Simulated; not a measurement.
# Al2InTe4, a composed functional: a self-consistent calculation at fixed positions

Program: an electronic-structure code (development build), plane waves with its own PAW datasets. The cell is a known structure type with other elements put in, at an estimated volume. It was generated, and needn't be a real material.

## Input

Lengths are in Å, energies in eV and positions fractional. Keys for the starting density, mixing and convergence are left out.

```yaml
crystal:
  lattice:
    - [0.0, 6.032904, 0.0]
    - [6.032904, 0.0, 0.0]
    - [3.016452, 3.016452, -6.144058]
  atoms:
    - { symbol: Al, position: [0.5, 0.5, 0.0] }
    - { symbol: In, position: [0.0, 0.0, 0.0] }
    - { symbol: Al, position: [0.75, 0.25, 0.5] }
    - { symbol: Te, position: [0.375, 0.375, 0.75] }
    - { symbol: Te, position: [0.625, 0.125, 0.25] }
    - { symbol: Te, position: [0.875, 0.875, 0.75] }
    - { symbol: Te, position: [0.125, 0.625, 0.25] }
kpoints:
  mp_grid: { grid: [2, 2, 2], shift: [0, 0, 0] }
magnetization:
  spin_polarized: false
scf:
  occupations: { method: fermi_dirac }
hamiltonian:
  pseudopotentials: { kind: paw }
  xc: { exchange: pbe, correlation: pbe, exx: { coeff: 0.411 } }
basis:
  ecutwfc: 420
```

## Result

The hybrid ran on the mesh above. Its free energy and density were then corrected to a 4×4×3 mesh, by adding the change that a PBE run showed between the two meshes.

- Free energy: -34625.2039 eV per cell, -4946.4577 eV per atom (its zero depends on the PAW datasets)
- Valence electrons: 83
- k-points at the start of the run: 4
- Spin: not polarised

Electrons near each atom are the smooth valence density's integral over a sphere (radii in Å: Al 1.40, In 1.40, Te 1.40). The spheres may overlap, only waves up to 11 Å⁻¹ are summed, and the values aren't ionic charges.

| Atom | Electrons |
|---|---|
| Al 1 | 2.08 |
| In 2 | 11.73 |
| Al 3 | 2.03 |
| Te 4 | 14.27 |
| Te 5 | 14.27 |
| Te 6 | 14.27 |
| Te 7 | 14.27 |

Long-wave Fourier components of the smooth valence density, as its integral over the cell times exp(-iG·r), in electrons:

| h k l | d, Å | Re | Im |
|---|---|---|---|
| 0 0 1 | 6.144 | 11.0 | 0.00 |
| 0 1 0 | 5.415 | 8.90 | -1.63 |
| 0 1 1 | 5.415 | 8.90 | 1.63 |
| 1 0 0 | 5.415 | 8.90 | 1.63 |
| 1 0 1 | 5.415 | 8.90 | -1.63 |
| 1 1 1 | 4.266 | 9.50 | 0.00 |
| 1 -1 0 | 4.266 | 9.50 | 0.00 |
| 1 1 0 | 3.504 | 10.1 | 42.7 |
| 1 1 2 | 3.504 | 10.1 | -42.7 |
| 1 -1 1 | 3.504 | 10.1 | 42.7 |
| 1 -1 -1 | 3.504 | 10.1 | -42.7 |
| 0 1 2 | 3.389 | 7.62 | -0.54 |
| 0 1 -1 | 3.389 | 7.62 | 0.54 |
| 1 0 2 | 3.389 | 7.62 | 0.54 |

This state isn't known to be the ground state.
